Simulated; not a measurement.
# CuO2Ca2Br2, r2SCAN +U: a self-consistent calculation at fixed positions

Program: an electronic-structure code (development build), plane waves with its own PAW datasets. The cell is a known structure type with other elements put in, then strained and with its atoms displaced. It was generated, and needn't be a real material.

## Input

Lengths are in Å, energies in eV and positions fractional. Keys for the starting density, mixing and convergence are left out.

```yaml
crystal:
  lattice:
    - [-0.000706, 4.103953, -0.076833]
    - [3.986298, -0.000706, -0.00878]
    - [2.009802, 2.20043, -7.731015]
  atoms:
    - { symbol: Cu, position: [0.028912, 0.986056, 0.995437], spin: 1.0 }
    - { symbol: O, position: [0.486682, 0.003638, 0.007473], spin: 0.0 }
    - { symbol: O, position: [0.004442, 0.532883, 0.994807], spin: 0.0 }
    - { symbol: Ca, position: [0.349966, 0.363975, 0.214195], spin: 0.0 }
    - { symbol: Ca, position: [0.600642, 0.589801, 0.790478], spin: 0.0 }
    - { symbol: Br, position: [0.215139, 0.161168, 0.646738], spin: 0.0 }
    - { symbol: Br, position: [0.814518, 0.820677, 0.369919], spin: 0.0 }
kpoints:
  mp_grid: { grid: [5, 5, 3], shift: [0.0, 0.5, 0.0] }
magnetization:
  spin_polarized: true
scf:
  occupations: { method: fermi_dirac, width: 0.0749 }
hamiltonian:
  pseudopotentials: { kind: paw }
  xc: r2scan
  hubbard:
    projectors: all-electron-ortho-atomic
    sites: [{ species: Cu, l: d, u_eff: 2.6 }]
basis:
  ecutwfc: 500
```

## Result

- Free energy: -17005.8848 eV per cell, -2429.4121 eV per atom (its zero depends on the PAW datasets)
- Energy extrapolated to zero smearing: -17005.8813 eV per cell
- Valence electrons: 65
- k-points at the start of the run: 38
- Spin: collinear
- Total spin moment of the cell: about 0.8 μB

Electrons near each atom are the smooth valence density's integral over a sphere (radii in Å: Cu 1.40, O 0.95, Ca 1.40, Br 1.40). The spheres may overlap, only waves up to 11 Å⁻¹ are summed, and the values aren't ionic charges. The spin moments are the program's own, from other spheres that don't overlap.

| Atom | Electrons | Spin moment, μB |
|---|---|---|
| Cu 1 | 19.01 | 0.56 |
| O 2 | 5.66 | 0.12 |
| O 3 | 5.69 | 0.12 |
| Ca 4 | 8.37 | 0.00 |
| Ca 5 | 8.38 | 0.00 |
| Br 6 | 6.20 | 0.00 |
| Br 7 | 6.18 | 0.00 |

Eigenvalues of the Hubbard occupation matrices (spin up; spin down):

- Cu 1 3d: 0.97 0.98 1.00 1.00 1.00; 0.45 0.98 0.99 1.00 1.00

Long-wave Fourier components of the smooth valence density, as its integral over the cell times exp(-iG·r), in electrons:

| h k l | d, Å | Re | Im |
|---|---|---|---|
| 0 0 1 | 7.684 | 26.0 | 0.79 |
| 1 0 1 | 4.001 | 8.80 | -4.95 |
| 1 0 0 | 3.926 | 8.89 | -5.21 |
| 0 1 1 | 3.863 | 8.04 | 0.95 |
| 0 1 0 | 3.854 | 9.87 | 1.10 |
| 0 0 2 | 3.842 | 13.0 | 1.25 |
| 1 0 2 | 3.263 | 11.8 | 0.16 |
| 0 1 2 | 3.153 | 12.9 | 3.03 |
| 1 0 -1 | 3.144 | 14.5 | -2.69 |
| 0 1 -1 | 3.139 | 13.8 | 2.26 |
| 1 -1 0 | 2.859 | 20.7 | -5.71 |
| 1 1 1 | 2.858 | 20.8 | 2.42 |
| 1 1 2 | 2.705 | 6.50 | 1.85 |
| 1 -1 1 | 2.700 | 6.00 | -4.00 |

This state isn't known to be the ground state.
